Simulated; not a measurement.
# Lu4H8, PBE: a self-consistent calculation at fixed positions

Program: an electronic-structure code (development build), plane waves with its own PAW datasets. The cell is strained, with displaced atoms. It was generated, and needn't be a real material.

## Input

Lengths are in Å, energies in eV and positions fractional. Keys for the starting density, mixing and convergence are left out.

```yaml
crystal:
  lattice:
    - [-2.445572, 0.011806, 2.447251]
    - [2.547977, -5.037238, 2.526044]
    - [2.40933, 4.922202, 2.43462]
  atoms:
    - { symbol: Lu, position: [0.929953, 0.986351, 0.007614] }
    - { symbol: Lu, position: [0.974644, 0.470484, 0.518229] }
    - { symbol: Lu, position: [0.507038, 0.008171, 0.486931] }
    - { symbol: Lu, position: [0.579482, 0.502081, 0.014125] }
    - { symbol: H, position: [0.053085, 0.136019, 0.315983] }
    - { symbol: H, position: [0.974046, 0.615847, 0.883412] }
    - { symbol: H, position: [0.490166, 0.109343, 0.889361] }
    - { symbol: H, position: [0.549399, 0.605364, 0.361672] }
    - { symbol: H, position: [0.006381, 0.356476, 0.12479] }
    - { symbol: H, position: [0.985888, 0.908807, 0.637552] }
    - { symbol: H, position: [0.501488, 0.371778, 0.585604] }
    - { symbol: H, position: [0.598904, 0.882887, 0.098344] }
kpoints:
  mp_grid: { grid: [5, 3, 3], shift: [0.0, 0.5, 0.0] }
magnetization:
  spin_polarized: false
scf:
  occupations: { method: fermi_dirac }
  lower_state_search: "off"
hamiltonian:
  pseudopotentials: { kind: paw }
  xc: pbe
basis:
  ecutwfc: 420
```

## Result

- Free energy: -59060.5846 eV per cell, -4921.7154 eV per atom (its zero depends on the PAW datasets)
- Energy extrapolated to zero smearing: -59060.5280 eV per cell
- Valence electrons: 108
- k-points at the start of the run: 23
- Spin: not polarised

Electrons near each atom are the smooth valence density's integral over a sphere (radii in Å: Lu 1.40, H 0.66). The spheres may overlap, only waves up to 11 Å⁻¹ are summed, and the values aren't ionic charges.

| Atom | Electrons |
|---|---|
| Lu 1 | 23.46 |
| Lu 2 | 23.13 |
| Lu 3 | 22.98 |
| Lu 4 | 23.11 |
| H 5 | 0.76 |
| H 6 | 0.76 |
| H 7 | 0.71 |
| H 8 | 0.71 |
| H 9 | 0.72 |
| H 10 | 0.70 |
| H 11 | 0.77 |
| H 12 | 0.88 |

Long-wave Fourier components of the smooth valence density, as its integral over the cell times exp(-iG·r), in electrons:

| h k l | d, Å | Re | Im |
|---|---|---|---|
| 0 1 0 | 5.822 | 0.45 | -3.42 |
| 0 0 1 | 5.645 | 0.59 | -2.66 |
| 0 1 -1 | 4.978 | 0.01 | 10.3 |
| 0 1 1 | 3.505 | 0.16 | 3.78 |
| 1 0 0 | 3.460 | 0.47 | 21.3 |
| 0 2 -1 | 3.038 | 1.94 | -0.76 |
| 1 -1 0 | 2.978 | -2.08 | -1.74 |
| 1 1 0 | 2.970 | -4.06 | -4.11 |
| 0 1 -2 | 2.962 | 0.91 | -9.70 |
| 1 0 1 | 2.956 | 1.99 | 16.1 |
| 1 0 -1 | 2.944 | 0.17 | 8.41 |
| 0 2 0 | 2.911 | 66.5 | 6.80 |
| 1 -1 1 | 2.850 | 62.7 | -4.91 |
| 1 1 -1 | 2.832 | 59.8 | 6.55 |

This state isn't known to be the ground state.
